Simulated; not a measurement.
# Pb2Tl4Zr2S8, a composed functional: a self-consistent calculation at fixed positions

Program: an electronic-structure code (development build), plane waves with its own PAW datasets. The cell is strained, with displaced atoms. It was generated, and needn't be a real material.

## Input

Lengths are in Å, energies in eV and positions fractional. Keys for the starting density, mixing and convergence are left out.

```yaml
crystal:
  lattice:
    - [-0.085851, 7.954771, -0.008342]
    - [7.531982, -4.058152, 0.106465]
    - [2.055772, -0.016602, -6.048036]
  atoms:
    - { symbol: Pb, position: [0.610037, 0.982163, 0.774475] }
    - { symbol: Pb, position: [0.369482, 0.97323, 0.2603] }
    - { symbol: Tl, position: [0.611572, 0.494, 0.77096] }
    - { symbol: Tl, position: [0.127723, 0.500178, 0.729076] }
    - { symbol: Tl, position: [0.346946, 0.481393, 0.248082] }
    - { symbol: Tl, position: [0.838589, 0.474474, 0.275877] }
    - { symbol: Zr, position: [0.143665, 0.014137, 0.745863] }
    - { symbol: Zr, position: [0.875506, 0.002804, 0.242247] }
    - { symbol: S, position: [0.182462, 0.167693, 0.001502] }
    - { symbol: S, position: [0.001009, 0.810619, 0.500871] }
    - { symbol: S, position: [0.815679, 0.816594, 0.01612] }
    - { symbol: S, position: [0.008475, 0.196539, 0.476891] }
    - { symbol: S, position: [0.440207, 0.199289, 0.547343] }
    - { symbol: S, position: [0.231948, 0.786604, 0.960072] }
    - { symbol: S, position: [0.562188, 0.799604, 0.443177] }
    - { symbol: S, position: [0.764496, 0.20726, 0.037982] }
kpoints:
  mp_grid: { grid: [3, 3, 3], shift: [0.5, 0.0, 0.5] }
magnetization:
  spin_polarized: false
scf:
  occupations: { method: fermi_dirac, width: 0.0691 }
  lower_state_search: "off"
hamiltonian:
  pseudopotentials: { kind: paw }
  xc: { exchange: r2scan, correlation: pbe }
basis:
  ecutwfc: 500
```

## Result

- Free energy: -85315.4871 eV per cell, -5332.2179 eV per atom (its zero depends on the PAW datasets)
- Energy extrapolated to zero smearing: -85315.4871 eV per cell
- Valence electrons: 152
- k-points at the start of the run: 14
- Spin: not polarised

Electrons near each atom are the smooth valence density's integral over a sphere (radii in Å: Pb 1.40, Tl 1.40, Zr 1.40, S 1.32). The spheres may overlap, only waves up to 11 Å⁻¹ are summed, and the values aren't ionic charges.

| Atom | Electrons |
|---|---|
| Pb 1 | 11.93 |
| Pb 2 | 11.96 |
| Tl 3 | 11.18 |
| Tl 4 | 11.19 |
| Tl 5 | 11.23 |
| Tl 6 | 11.19 |
| Zr 7 | 10.40 |
| Zr 8 | 10.46 |
| S 9 | 5.67 |
| S 10 | 5.51 |
| S 11 | 5.58 |
| S 12 | 5.57 |
| S 13 | 5.59 |
| S 14 | 5.49 |
| S 15 | 5.53 |
| S 16 | 5.49 |

Long-wave Fourier components of the smooth valence density, as its integral over the cell times exp(-iG·r), in electrons:

| h k l | d, Å | Re | Im |
|---|---|---|---|
| 0 1 0 | 7.122 | 13.7 | -0.99 |
| 1 -1 0 | 7.007 | 1.94 | 1.30 |
| 1 0 0 | 6.883 | 0.78 | -2.61 |
| 0 0 1 | 6.075 | -0.10 | -1.65 |
| 0 1 1 | 5.544 | 2.41 | -0.14 |
| 1 -1 -1 | 4.976 | -3.15 | 0.93 |
| 1 0 1 | 4.939 | 3.20 | 0.23 |
| 1 -1 1 | 4.283 | 1.81 | 1.74 |
| 1 0 -1 | 4.248 | -2.86 | 4.58 |
| 1 -2 0 | 4.115 | -1.84 | 2.79 |
| 0 1 -1 | 4.046 | 3.33 | 1.11 |
| 1 1 0 | 4.040 | -1.45 | -3.45 |
| 2 -1 0 | 3.977 | 3.20 | 0.41 |
| 1 -2 -1 | 3.929 | -2.70 | -0.42 |

This state isn't known to be the ground state.
